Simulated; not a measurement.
# ReBr6K2, PBE: a self-consistent calculation at fixed positions

Program: an electronic-structure code (development build), plane waves with its own PAW datasets. The cell matches entry 4124686 of the Crystallography Open Database, at 1.000 times its volume per atom.

## Input

Lengths are in Å, energies in eV and positions fractional. Keys for the starting density, mixing and convergence are left out.

```yaml
crystal:
  lattice:
    - [0.0, 5.222695, 5.222695]
    - [5.222695, 0.0, 5.222695]
    - [5.222695, 5.222695, 0.0]
  atoms:
    - { symbol: Re, position: [0.0, 0.0, 0.0] }
    - { symbol: Br, position: [0.761, 0.239, 0.239] }
    - { symbol: Br, position: [0.239, 0.761, 0.239] }
    - { symbol: Br, position: [0.239, 0.761, 0.761] }
    - { symbol: Br, position: [0.761, 0.239, 0.761] }
    - { symbol: Br, position: [0.239, 0.239, 0.761] }
    - { symbol: Br, position: [0.761, 0.761, 0.239] }
    - { symbol: K, position: [0.25, 0.25, 0.25] }
    - { symbol: K, position: [0.75, 0.75, 0.75] }
kpoints:
  mp_grid: { grid: [3, 3, 3], shift: [0.0, 0.0, 0.0] }
magnetization:
  spin_polarized: true
  magnetic_field: 6.04
scf:
  occupations: { method: fermi_dirac }
hamiltonian:
  pseudopotentials: { kind: paw }
  xc: pbe
basis:
  ecutwfc: 420
```

## Result

- Free energy: -30651.5343 eV per cell, -3405.7260 eV per atom (its zero depends on the PAW datasets)
- Energy extrapolated to zero smearing: -30651.5302 eV per cell
- Valence electrons: 75
- k-points at the start of the run: 4
- Spin: collinear
- Total spin moment of the cell: about 3.0 μB

Electrons near each atom are the smooth valence density's integral over a sphere (radii in Å: Re 1.40, Br 1.40, K 1.40). The spheres may overlap, only waves up to 11 Å⁻¹ are summed, and the values aren't ionic charges. The spin moments are the program's own, from other spheres that don't overlap.

| Atom | Electrons | Spin moment, μB |
|---|---|---|
| Re 1 | 13.53 | 1.85 |
| Br 2 | 6.14 | 0.05 |
| Br 3 | 6.14 | 0.05 |
| Br 4 | 6.14 | 0.05 |
| Br 5 | 6.14 | 0.05 |
| Br 6 | 6.14 | 0.05 |
| Br 7 | 6.14 | 0.05 |
| K 8 | 7.78 | 0.01 |
| K 9 | 7.78 | 0.01 |

Long-wave Fourier components of the smooth valence density, as its integral over the cell times exp(-iG·r), in electrons:

| h k l | d, Å | Re | Im |
|---|---|---|---|
| 0 1 0 | 6.031 | 14.9 | 0.00 |
| 1 0 0 | 6.031 | 14.9 | 0.00 |
| 1 1 1 | 6.031 | 14.9 | 0.00 |
| 0 0 1 | 6.031 | 14.9 | 0.00 |
| 0 1 1 | 5.223 | 8.43 | 0.00 |
| 1 0 1 | 5.223 | 8.43 | 0.00 |
| 1 1 0 | 5.223 | 8.43 | 0.00 |
| 1 -1 0 | 3.693 | 13.7 | 0.00 |
| 0 1 -1 | 3.693 | 13.7 | 0.00 |
| 1 0 -1 | 3.693 | 13.7 | 0.00 |
| 1 2 1 | 3.693 | 13.7 | 0.00 |
| 2 1 1 | 3.693 | 13.7 | 0.00 |
| 1 1 2 | 3.693 | 13.7 | 0.00 |
| 0 2 1 | 3.149 | 8.10 | 0.00 |

This state isn't known to be the ground state.
